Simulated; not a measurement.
# ZnN2Be2, a composed functional: a self-consistent calculation at fixed positions

Program: an electronic-structure code (development build), plane waves with its own PAW datasets. The cell is a known structure type with other elements put in, then strained and with its atoms displaced. It was generated, and needn't be a real material.

## Input

Lengths are in Å, energies in eV and positions fractional. Keys for the starting density, mixing and convergence are left out.

```yaml
crystal:
  lattice:
    - [1.496029, 2.561569, -0.002276]
    - [-1.480837, 2.552798, 0.00171]
    - [-0.006863, -0.000563, 5.196761]
  atoms:
    - { symbol: Zn, position: [0.00777, 0.985716, 0.008005] }
    - { symbol: "N", position: [0.337125, 0.346172, 0.258505] }
    - { symbol: "N", position: [0.657088, 0.640608, 0.726796] }
    - { symbol: Be, position: [0.314377, 0.381389, 0.626436] }
    - { symbol: Be, position: [0.631877, 0.680019, 0.382291] }
kpoints:
  mp_grid: { grid: [7, 7, 4], shift: [0.0, 0.0, 0.0] }
magnetization:
  spin_polarized: false
scf:
  occupations: { method: tetrahedron }
  lower_state_search: "off"
hamiltonian:
  pseudopotentials: { kind: paw }
  xc: { exchange: { b88: 0.54, slater: 0.46 }, correlation: pbesol }
basis:
  ecutwfc: 420
```

## Result

- Free energy: -4219.3127 eV per cell, -843.8625 eV per atom (its zero depends on the PAW datasets)
- Valence electrons: 26
- k-points at the start of the run: 99
- Spin: not polarised

Electrons near each atom are the smooth valence density's integral over a sphere (radii in Å: Zn 1.40, N 1.02, Be 1.31). The spheres may overlap, only waves up to 11 Å⁻¹ are summed, and the values aren't ionic charges.

| Atom | Electrons |
|---|---|
| Zn 1 | 11.67 |
| N 2 | 5.02 |
| N 3 | 5.06 |
| Be 4 | 3.40 |
| Be 5 | 3.31 |

Long-wave Fourier components of the smooth valence density, as its integral over the cell times exp(-iG·r), in electrons:

| h k l | d, Å | Re | Im |
|---|---|---|---|
| 0 0 1 | 5.197 | 7.63 | -0.51 |
| 0 0 2 | 2.598 | 1.76 | -1.35 |
| 1 0 0 | 2.579 | 4.06 | -0.49 |
| 0 1 0 | 2.566 | 3.61 | 0.62 |
| 1 1 0 | 2.557 | 5.37 | 0.18 |
| 1 0 -1 | 2.313 | 11.8 | -0.15 |
| 1 0 1 | 2.308 | 3.49 | -0.93 |
| 0 1 1 | 2.303 | 3.80 | -0.17 |
| 0 1 -1 | 2.299 | 11.5 | 1.01 |
| 1 1 -1 | 2.295 | 2.84 | 0.59 |
| 1 1 1 | 2.294 | 12.0 | 0.49 |
| 1 0 -2 | 1.833 | 7.21 | 0.24 |
| 1 0 2 | 1.828 | 8.25 | -0.64 |
| 0 1 2 | 1.828 | 8.49 | 0.33 |

This state isn't known to be the ground state.
